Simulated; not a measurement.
# TiS2Li, PBEsol: a self-consistent calculation at fixed positions

Program: an electronic-structure code (development build), plane waves with its own PAW datasets. The cell is strained, with displaced atoms. It was generated, and needn't be a real material.

## Input

Lengths are in Å, energies in eV and positions fractional. Keys for the starting density, mixing and convergence are left out.

```yaml
crystal:
  lattice:
    - [3.330055, 0.006187, 0.003028]
    - [-1.659669, 2.878618, -0.009151]
    - [0.005064, -0.014747, 5.586651]
  atoms:
    - { symbol: Ti, position: [0.980881, 0.985549, 5.3e-05], spin: 1, spin_axis: [1.0, 0.0, 0.0] }
    - { symbol: S, position: [0.290213, 0.614557, 0.236804] }
    - { symbol: S, position: [0.656171, 0.350984, 0.738615] }
    - { symbol: Li, position: [0.070428, 0.04499, 0.497521] }
kpoints:
  mp_grid: { grid: [6, 6, 3], shift: [0.5, 0.5, 0.5] }
magnetization:
  noncollinear: true
  spin_orbit: false
  spin_spiral: { q: [0.0, 0.0, 0.0] }
scf:
  occupations: { method: fermi_dirac, width: 0.0337 }
hamiltonian:
  pseudopotentials: { kind: paw }
  xc: pbesol
basis:
  ecutwfc: 420
```

## Result

- Free energy: -4452.1230 eV per cell, -1113.0308 eV per atom (its zero depends on the PAW datasets)
- Energy extrapolated to zero smearing: -4452.1203 eV per cell
- Valence electrons: 27
- k-points at the start of the run: 54
- Spin: spinor wavefunctions, with every site's spin moment under 0.01 μB

Electrons near each atom are the smooth valence density's integral over a sphere (radii in Å: Ti 1.40, S 1.32, Li 1.40). The spheres may overlap, only waves up to 11 Å⁻¹ are summed, and the values aren't ionic charges.

| Atom | Electrons |
|---|---|
| Ti 1 | 11.46 |
| S 2 | 5.65 |
| S 3 | 5.57 |
| Li 4 | 3.56 |

Long-wave Fourier components of the smooth valence density, as its integral over the cell times exp(-iG·r), in electrons:

| h k l | d, Å | Re | Im |
|---|---|---|---|
| 0 0 1 | 5.587 | 7.66 | -0.03 |
| 1 0 0 | 2.888 | 6.72 | -0.31 |
| 0 1 0 | 2.882 | 5.48 | -0.26 |
| 1 -1 0 | 2.879 | 6.96 | -0.21 |
| 0 0 2 | 2.793 | 4.02 | -0.69 |
| 1 0 -1 | 2.567 | 8.29 | 1.88 |
| 0 1 -1 | 2.567 | 1.83 | 1.00 |
| 1 0 1 | 2.564 | 1.33 | 0.61 |
| 1 -1 1 | 2.563 | 8.15 | 0.93 |
| 0 1 1 | 2.555 | 7.36 | 1.56 |
| 1 -1 -1 | 2.555 | 1.11 | 0.55 |
| 0 1 -2 | 2.011 | 7.30 | -0.07 |
| 1 -1 2 | 2.009 | 6.97 | 0.09 |
| 1 0 -2 | 2.009 | 6.84 | -0.09 |

This state isn't known to be the ground state.
